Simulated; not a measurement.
# Ni4Ho4, a composed functional: a self-consistent calculation at fixed positions

Program: an electronic-structure code (development build), plane waves with its own PAW datasets. The cell is strained, with displaced atoms. It was generated, and needn't be a real material.

## Input

Lengths are in Å, energies in eV and positions fractional. Keys for the starting density, mixing and convergence are left out.

```yaml
crystal:
  lattice:
    - [7.065428, 0.015285, 0.015432]
    - [0.009027, 4.161268, -0.019385]
    - [0.011954, -0.025425, 5.530452]
  atoms:
    - { symbol: Ni, position: [0.001986, 0.270306, 0.621859] }
    - { symbol: Ni, position: [0.487141, 0.721404, 0.145173] }
    - { symbol: Ni, position: [0.529929, 0.299122, 0.863807] }
    - { symbol: Ni, position: [0.956187, 0.711321, 0.371646] }
    - { symbol: Ho, position: [0.191653, 0.196503, 0.146852] }
    - { symbol: Ho, position: [0.336222, 0.711946, 0.646131] }
    - { symbol: Ho, position: [0.68681, 0.221956, 0.378671] }
    - { symbol: Ho, position: [0.838947, 0.742142, 0.924016] }
kpoints:
  mp_grid: { grid: [3, 4, 3], shift: [0.5, 0.5, 0.0] }
magnetization:
  spin_polarized: false
scf:
  occupations: { method: fermi_dirac }
  lower_state_search: "off"
hamiltonian:
  pseudopotentials: { kind: paw }
  xc: { exchange: rpw86, correlation: pbe }
basis:
  ecutwfc: 420
```

## Result

- Free energy: -69004.0309 eV per cell, -8625.5039 eV per atom (its zero depends on the PAW datasets)
- Energy extrapolated to zero smearing: -69002.6212 eV per cell
- Valence electrons: 156
- k-points at the start of the run: 18
- Spin: not polarised

Electrons near each atom are the smooth valence density's integral over a sphere (radii in Å: Ni 1.38, Ho 1.40). The spheres may overlap, only waves up to 11 Å⁻¹ are summed, and the values aren't ionic charges.

| Atom | Electrons |
|---|---|
| Ni 1 | 17.62 |
| Ni 2 | 17.65 |
| Ni 3 | 17.67 |
| Ni 4 | 17.70 |
| Ho 5 | 18.97 |
| Ho 6 | 19.02 |
| Ho 7 | 19.06 |
| Ho 8 | 19.04 |

Long-wave Fourier components of the smooth valence density, as its integral over the cell times exp(-iG·r), in electrons:

| h k l | d, Å | Re | Im |
|---|---|---|---|
| 1 0 0 | 7.065 | -0.55 | 5.87 |
| 0 0 1 | 5.530 | 0.50 | -5.29 |
| 1 0 1 | 4.364 | -17.1 | -3.33 |
| 1 0 -1 | 4.346 | -23.2 | 1.42 |
| 0 1 0 | 4.161 | -9.64 | 0.83 |
| 1 1 0 | 3.592 | 3.86 | -1.79 |
| 1 -1 0 | 3.579 | 4.05 | -0.90 |
| 2 0 0 | 3.533 | 20.0 | 10.3 |
| 0 1 -1 | 3.340 | -0.95 | 15.4 |
| 0 1 1 | 3.310 | 4.53 | -1.98 |
| 1 1 -1 | 3.021 | -17.3 | -11.9 |
| 1 -1 1 | 3.018 | 32.4 | -16.7 |
| 1 1 1 | 3.005 | -23.8 | 10.0 |
| 1 -1 -1 | 2.991 | 40.2 | -5.76 |

This state isn't known to be the ground state.
